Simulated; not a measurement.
# Pd2Cl4, a composed functional: a self-consistent calculation at fixed positions

Program: an electronic-structure code (development build), plane waves with its own PAW datasets. The cell is strained, with displaced atoms. It was generated, and needn't be a real material.

## Input

Lengths are in Å, energies in eV and positions fractional. Keys for the starting density, mixing and convergence are left out.

```yaml
crystal:
  lattice:
    - [3.960874, -0.047923, 0.019597]
    - [-0.042012, 3.42156, -0.024741]
    - [0.05658, -0.081482, 11.280106]
  atoms:
    - { symbol: Pd, position: [0.996173, 0.496542, 0.998489], spin: 1.0 }
    - { symbol: Pd, position: [0.501681, 0.039606, 0.500125], spin: 1.0 }
    - { symbol: Cl, position: [0.18231, 0.9962, 0.133571] }
    - { symbol: Cl, position: [0.338905, 0.482314, 0.625095] }
    - { symbol: Cl, position: [0.68527, 0.495448, 0.368703] }
    - { symbol: Cl, position: [0.850476, 0.99773, 0.865553] }
kpoints:
  mp_grid: { grid: [3, 3, 1], shift: [0, 0, 0] }
magnetization:
  spin_polarized: true
scf:
  occupations: { method: gaussian, width: 0.0693 }
hamiltonian:
  pseudopotentials: { kind: paw }
  xc:
    exchange: pbe
    correlation: pbe
    exx: { coeff: 0.239, omega: 0.189 }
basis:
  ecutwfc: 420
```

## Result

The hybrid ran on the mesh above. Its free energy and density were then corrected to a 5×5×2 mesh, by adding the change that a PBE run showed between the two meshes.

- Free energy: -18274.0273 eV per cell, -3045.6712 eV per atom (its zero depends on the PAW datasets)
- Valence electrons: 64
- k-points at the start of the run: 5
- Spin: collinear, with every site's spin moment under 0.01 μB

Electrons near each atom are the smooth valence density's integral over a sphere (radii in Å: Pd 1.40, Cl 1.28). The spheres may overlap, only waves up to 11 Å⁻¹ are summed, and the values aren't ionic charges.

| Atom | Electrons |
|---|---|
| Pd 1 | 17.20 |
| Pd 2 | 17.38 |
| Cl 3 | 6.19 |
| Cl 4 | 6.32 |
| Cl 5 | 6.24 |
| Cl 6 | 6.23 |

Long-wave Fourier components of the smooth valence density, as its integral over the cell times exp(-iG·r), in electrons:

| h k l | d, Å | Re | Im |
|---|---|---|---|
| 0 0 1 | 11.279 | -0.36 | 0.01 |
| 0 0 2 | 5.639 | 29.5 | 0.25 |
| 1 0 0 | 3.960 | 0.34 | 0.31 |
| 0 0 3 | 3.760 | -0.63 | 0.75 |
| 1 0 1 | 3.748 | 32.4 | 0.06 |
| 1 0 -1 | 3.725 | 32.3 | -0.59 |
| 0 1 0 | 3.421 | -0.37 | -3.87 |
| 0 1 -1 | 3.286 | -14.0 | 3.27 |
| 0 1 1 | 3.260 | -13.4 | 3.31 |
| 1 0 2 | 3.256 | -13.4 | 1.60 |
| 1 0 -2 | 3.226 | 12.7 | -1.27 |
| 0 1 -2 | 2.943 | -0.60 | -2.83 |
| 0 1 2 | 2.906 | -1.08 | -3.30 |
| 0 0 4 | 2.820 | 9.63 | -0.18 |

This state isn't known to be the ground state.
